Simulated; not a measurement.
# Li2W2, r2SCAN: a self-consistent calculation at fixed positions

Program: an electronic-structure code (development build), plane waves with its own PAW datasets. The cell is a known structure type with other elements put in, at an estimated volume. It was generated, and needn't be a real material.

## Input

Lengths are in Å, energies in eV and positions fractional. Keys for the starting density, mixing and convergence are left out.

```yaml
crystal:
  lattice:
    - [0.0, 3.135754, 3.135754]
    - [3.135754, 0.0, 3.135754]
    - [3.135754, 3.135754, 0.0]
  atoms:
    - { symbol: Li, position: [0.0, 0.0, 0.0] }
    - { symbol: Li, position: [0.25, 0.25, 0.25] }
    - { symbol: W, position: [0.5, 0.5, 0.5] }
    - { symbol: W, position: [0.75, 0.75, 0.75] }
kpoints:
  mp_grid: { grid: [5, 5, 5], shift: [0.0, 0.0, 0.0] }
magnetization:
  spin_polarized: false
scf:
  occupations: { method: gaussian, width: 0.0753 }
  lower_state_search: "off"
hamiltonian:
  pseudopotentials: { kind: paw }
  xc: r2scan
basis:
  ecutwfc: 500
```

## Result

- Free energy: -21201.8639 eV per cell, -5300.4660 eV per atom (its zero depends on the PAW datasets)
- Energy extrapolated to zero smearing: -21201.8597 eV per cell
- Valence electrons: 34
- k-points at the start of the run: 10
- Spin: not polarised

Electrons near each atom are the smooth valence density's integral over a sphere (radii in Å: Li 1.40, W 1.40). The spheres may overlap, only waves up to 11 Å⁻¹ are summed, and the values aren't ionic charges.

| Atom | Electrons |
|---|---|
| Li 1 | 3.05 |
| Li 2 | 3.05 |
| W 3 | 12.47 |
| W 4 | 12.47 |

Long-wave Fourier components of the smooth valence density, as its integral over the cell times exp(-iG·r), in electrons:

| h k l | d, Å | Re | Im |
|---|---|---|---|
| 0 0 1 | 3.621 | -6.77 | 6.77 |
| 0 1 0 | 3.621 | -6.77 | 6.77 |
| 1 0 0 | 3.621 | -6.77 | 6.77 |
| 1 1 1 | 3.621 | -6.77 | -6.77 |
| 0 1 -1 | 2.217 | 12.6 | 0.00 |
| 1 0 -1 | 2.217 | 12.6 | 0.00 |
| 1 1 2 | 2.217 | 12.6 | 0.00 |
| 1 2 1 | 2.217 | 12.6 | 0.00 |
| 1 -1 0 | 2.217 | 12.6 | 0.00 |
| 2 1 1 | 2.217 | 12.6 | 0.00 |
| 0 1 2 | 1.891 | -1.96 | -1.96 |
| 0 2 1 | 1.891 | -1.96 | -1.96 |
| 1 0 2 | 1.891 | -1.96 | -1.96 |
| 1 1 -1 | 1.891 | -1.96 | 1.96 |

This state isn't known to be the ground state.
